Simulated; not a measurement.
# P3VNi, r2SCAN: a self-consistent calculation at fixed positions

Program: an electronic-structure code (development build), plane waves with its own PAW datasets. The cell is a known structure type with other elements put in, then strained and with its atoms displaced. It was generated, and needn't be a real material.

## Input

Lengths are in Å, energies in eV and positions fractional. Keys for the starting density, mixing and convergence are left out.

```yaml
crystal:
  lattice:
    - [5.595856, -0.028304, -0.06433]
    - [2.648349, 5.455603, -0.036048]
    - [-2.772271, 1.301586, 4.686567]
  atoms:
    - { symbol: P, position: [0.398253, 0.156125, 0.939713] }
    - { symbol: V, position: [0.163345, 0.960561, 0.795712] }
    - { symbol: P, position: [0.02682, 0.711738, 0.59378] }
    - { symbol: P, position: [0.254986, 0.740498, 0.207084] }
    - { symbol: Ni, position: [0.202541, 0.469052, 0.33005] }
kpoints:
  mp_grid: { grid: [4, 4, 4], shift: [0.0, 0.5, 0.5] }
magnetization:
  spin_polarized: false
scf:
  occupations: { method: methfessel_paxton, width: 0.1885 }
  lower_state_search: "off"
hamiltonian:
  pseudopotentials: { kind: paw }
  xc: r2scan
basis:
  ecutwfc: 500
```

## Result

- Free energy: -11033.1592 eV per cell, -2206.6318 eV per atom (its zero depends on the PAW datasets)
- Energy extrapolated to zero smearing: -11033.1613 eV per cell
- Valence electrons: 46
- k-points at the start of the run: 32
- Spin: not polarised

Electrons near each atom are the smooth valence density's integral over a sphere (radii in Å: P 1.39, V 1.40, Ni 1.38). The spheres may overlap, only waves up to 11 Å⁻¹ are summed, and the values aren't ionic charges.

| Atom | Electrons |
|---|---|
| P 1 | 4.52 |
| V 2 | 12.66 |
| P 3 | 4.52 |
| P 4 | 4.57 |
| Ni 5 | 17.56 |

Long-wave Fourier components of the smooth valence density, as its integral over the cell times exp(-iG·r), in electrons:

| h k l | d, Å | Re | Im |
|---|---|---|---|
| 0 1 0 | 5.272 | -4.39 | 3.76 |
| 1 0 -1 | 4.659 | 0.83 | 0.44 |
| 0 0 1 | 4.656 | -3.28 | -3.88 |
| 1 1 0 | 4.560 | -0.08 | 10.9 |
| 1 0 0 | 4.197 | 10.0 | -28.5 |
| 1 1 -1 | 4.116 | -12.8 | -19.1 |
| 0 1 1 | 4.067 | 9.16 | 21.0 |
| 0 1 -1 | 3.105 | 13.3 | -20.7 |
| 1 -1 -1 | 3.085 | -20.1 | -14.3 |
| 1 2 0 | 2.997 | 13.1 | -11.8 |
| 1 0 -2 | 2.799 | -19.6 | 9.51 |
| 2 1 -1 | 2.797 | -17.2 | 1.63 |
| 1 1 1 | 2.780 | 18.3 | 0.70 |
| 1 -1 0 | 2.698 | -0.90 | 2.69 |

This state isn't known to be the ground state.
